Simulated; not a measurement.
# BeRhSiS4, r2SCAN: a self-consistent calculation at fixed positions

Program: an electronic-structure code (development build), plane waves with its own PAW datasets. The cell is a crystal's, with a point defect. It was generated, and needn't be a real material.

## Input

Lengths are in Å, energies in eV and positions fractional. Keys for the starting density, mixing and convergence are left out.

```yaml
crystal:
  lattice:
    - [-3.029431, 3.036196, 3.629656]
    - [3.029868, -3.030178, 3.624993]
    - [3.032724, 3.033471, -3.624628]
  atoms:
    - { symbol: Be, position: [0.740129, 0.246363, 0.492687] }
    - { symbol: Rh, position: [0.500389, 0.495275, 0.997475] }
    - { symbol: Si, position: [0.999371, 0.993295, 0.998679] }
    - { symbol: S, position: [0.34595, 0.339568, 0.378706] }
    - { symbol: S, position: [0.648311, 0.032311, 0.003174] }
    - { symbol: S, position: [0.966342, 0.972998, 0.619778] }
    - { symbol: S, position: [0.031276, 0.656926, 0.995856] }
kpoints:
  mp_grid: { grid: [4, 4, 4], shift: [0.0, 0.0, 0.0] }
magnetization:
  spin_polarized: false
scf:
  occupations: { method: gaussian, width: 0.1287 }
  lower_state_search: "off"
hamiltonian:
  pseudopotentials: { kind: paw }
  xc: r2scan
basis:
  ecutwfc: 500
```

## Result

- Free energy: -10771.5574 eV per cell, -1538.7939 eV per atom (its zero depends on the PAW datasets)
- Energy extrapolated to zero smearing: -10771.5391 eV per cell
- Valence electrons: 47
- k-points at the start of the run: 36
- Spin: not polarised

Electrons near each atom are the smooth valence density's integral over a sphere (radii in Å: Be 1.31, Rh 1.40, Si 1.40, S 1.32). The spheres may overlap, only waves up to 11 Å⁻¹ are summed, and the values aren't ionic charges.

| Atom | Electrons |
|---|---|
| Be 1 | 1.66 |
| Rh 2 | 15.66 |
| Si 3 | 5.03 |
| S 4 | 5.51 |
| S 5 | 5.47 |
| S 6 | 5.48 |
| S 7 | 5.56 |

Long-wave Fourier components of the smooth valence density, as its integral over the cell times exp(-iG·r), in electrons:

| h k l | d, Å | Re | Im |
|---|---|---|---|
| 1 0 0 | 4.659 | -8.18 | 1.01 |
| 0 1 0 | 4.652 | -7.73 | -1.50 |
| 1 0 -1 | 4.652 | -8.19 | -0.96 |
| 0 1 -1 | 4.651 | -7.99 | 1.38 |
| 0 0 1 | 4.292 | 16.5 | 0.17 |
| 1 -1 0 | 4.287 | 16.5 | -0.73 |
| 1 1 -1 | 3.627 | 7.69 | 0.14 |
| 1 -1 1 | 3.035 | 4.52 | -0.34 |
| 1 -1 -1 | 3.031 | 4.65 | -0.69 |
| 1 1 0 | 2.772 | 10.6 | 7.48 |
| 2 0 -1 | 2.771 | 10.9 | -7.51 |
| 1 1 -2 | 2.769 | 10.7 | 7.29 |
| 0 2 -1 | 2.768 | 10.6 | -6.57 |
| 1 0 1 | 2.544 | -9.63 | 3.87 |

This state isn't known to be the ground state.
